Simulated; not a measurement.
# TiCl2, revPBE with spin-orbit coupling: a self-consistent calculation at fixed positions

Program: an electronic-structure code (development build), plane waves with its own PAW datasets. The cell is a known structure type with other elements put in, at an estimated volume. It was generated, and needn't be a real material.

## Input

Lengths are in Å, energies in eV and positions fractional. Keys for the starting density, mixing and convergence are left out.

```yaml
crystal:
  lattice:
    - [3.764597, 0.0, 0.0]
    - [-1.882299, 3.260237, 0.0]
    - [0.0, -2.173488, 5.947502]
  atoms:
    - { symbol: Ti, position: [0.0, 0.0, 0.0], spin: 1, spin_axis: [0.0, -0.34324, 0.93925] }
    - { symbol: Cl, position: [0.25, 0.5, 0.75] }
    - { symbol: Cl, position: [0.75, 0.5, 0.25] }
kpoints:
  mp_grid: { grid: [6, 6, 3], shift: [0.0, 0.0, 0.0] }
magnetization:
  noncollinear: true
  spin_orbit: true
scf:
  occupations: { method: fermi_dirac }
hamiltonian:
  pseudopotentials: { kind: paw_fr }
  xc: revpbe
basis:
  ecutwfc: 420
```

## Result

- Free energy: -4671.3597 eV per cell, -1557.1199 eV per atom (its zero depends on the PAW datasets)
- Energy extrapolated to zero smearing: -4671.3131 eV per cell
- Valence electrons: 26
- k-points at the start of the run: 34
- Spin: spinor wavefunctions
- Total spin moment of the cell: about (0.0, -0.7, 1.9) μB

Electrons near each atom are the smooth valence density's integral over a sphere (radii in Å: Ti 1.40, Cl 1.28). The spheres may overlap, only waves up to 11 Å⁻¹ are summed, and the values aren't ionic charges. The spin moments are the program's own, under a smooth weight round each atom that overlaps its neighbours', so an atom can show some of a neighbour's spin and they needn't add up to the total.

| Atom | Electrons | Spin moment (x, y, z), μB |
|---|---|---|
| Ti 1 | 10.61 | 0.00, -0.50, 1.37 |
| Cl 2 | 6.24 | 0.00, -0.01, 0.03 |
| Cl 3 | 6.24 | 0.00, -0.01, 0.03 |

Long-wave Fourier components of the smooth valence density, as its integral over the cell times exp(-iG·r), in electrons:

| h k l | d, Å | Re | Im |
|---|---|---|---|
| 0 0 1 | 5.947 | 10.2 | 0.00 |
| 1 0 0 | 3.207 | 7.64 | 0.00 |
| 1 -1 0 | 3.207 | 7.64 | 0.00 |
| 0 1 -1 | 3.207 | 7.64 | 0.00 |
| 0 1 0 | 3.062 | 0.19 | 0.00 |
| 1 0 -1 | 3.062 | 0.19 | 0.00 |
| 1 -1 1 | 3.062 | 0.19 | 0.00 |
| 0 0 2 | 2.974 | 0.37 | 0.00 |
| 1 0 1 | 2.632 | 12.2 | 0.00 |
| 1 -1 -1 | 2.632 | 12.2 | 0.00 |
| 0 1 -2 | 2.632 | 12.2 | 0.00 |
| 0 1 1 | 2.407 | 5.99 | 0.00 |
| 1 0 -2 | 2.407 | 5.99 | 0.00 |
| 1 -1 2 | 2.407 | 5.99 | 0.00 |

This state isn't known to be the ground state.
